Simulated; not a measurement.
# BiLiF6Rb2, a composed functional: a self-consistent calculation at fixed positions

Program: an electronic-structure code (development build), plane waves with its own PAW datasets. The cell is a known structure type with other elements put in, then strained and with its atoms displaced. It was generated, and needn't be a real material.

## Input

Lengths are in Å, energies in eV and positions fractional. Keys for the starting density, mixing and convergence are left out.

```yaml
crystal:
  lattice:
    - [0.091194, 4.493254, 4.50944]
    - [4.671077, 0.109615, 4.491019]
    - [4.836322, 4.640078, -0.055629]
  atoms:
    - { symbol: Bi, position: [0.024827, 0.973389, 0.982897] }
    - { symbol: Li, position: [0.46661, 0.485117, 0.528635] }
    - { symbol: F, position: [0.765437, 0.209007, 0.21495] }
    - { symbol: F, position: [0.231911, 0.738368, 0.282112] }
    - { symbol: F, position: [0.271237, 0.751088, 0.74931] }
    - { symbol: F, position: [0.75373, 0.229034, 0.783381] }
    - { symbol: F, position: [0.263471, 0.214992, 0.793029] }
    - { symbol: F, position: [0.763312, 0.762087, 0.249374] }
    - { symbol: Rb, position: [0.251688, 0.293036, 0.205108] }
    - { symbol: Rb, position: [0.757628, 0.736801, 0.746048] }
kpoints:
  mp_grid: { grid: [4, 4, 4], shift: [0.5, 0.0, 0.0] }
magnetization:
  spin_polarized: false
scf:
  occupations: { method: fermi_dirac }
  lower_state_search: "off"
hamiltonian:
  pseudopotentials: { kind: paw }
  xc: { exchange: { rpbe: 0.16, rpw86: 0.84 }, correlation: vwn5 }
basis:
  ecutwfc: 420
```

## Result

- Free energy: -24415.9072 eV per cell, -2441.5907 eV per atom (its zero depends on the PAW datasets)
- Energy extrapolated to zero smearing: -24415.9072 eV per cell
- Valence electrons: 78
- k-points at the start of the run: 32
- Spin: not polarised

Electrons near each atom are the smooth valence density's integral over a sphere (radii in Å: Bi 1.40, Li 1.40, F 0.96, Rb 1.40). The spheres may overlap, only waves up to 11 Å⁻¹ are summed, and the values aren't ionic charges.

| Atom | Electrons |
|---|---|
| Bi 1 | 12.80 |
| Li 2 | 2.44 |
| F 3 | 6.71 |
| F 4 | 6.70 |
| F 5 | 6.73 |
| F 6 | 6.72 |
| F 7 | 6.72 |
| F 8 | 6.71 |
| Rb 9 | 7.44 |
| Rb 10 | 7.43 |

Long-wave Fourier components of the smooth valence density, as its integral over the cell times exp(-iG·r), in electrons:

| h k l | d, Å | Re | Im |
|---|---|---|---|
| 0 0 1 | 5.427 | 14.3 | 1.74 |
| 1 1 1 | 5.341 | 13.7 | 1.40 |
| 1 0 0 | 5.203 | 9.92 | -2.22 |
| 0 1 0 | 5.177 | 10.7 | 2.35 |
| 0 1 1 | 4.702 | 13.9 | -3.13 |
| 1 1 0 | 4.527 | 13.5 | 4.42 |
| 1 0 1 | 4.507 | 13.4 | -2.69 |
| 1 1 2 | 3.348 | 8.82 | 0.88 |
| 1 0 -1 | 3.287 | 7.49 | 1.74 |
| 1 2 1 | 3.236 | 8.62 | 0.95 |
| 0 1 -1 | 3.206 | 8.23 | -6.72 |
| 2 1 1 | 3.182 | 7.49 | 3.14 |
| 1 -1 0 | 3.167 | 7.14 | -0.27 |
| 0 1 2 | 2.874 | 2.29 | 1.74 |

This state isn't known to be the ground state.
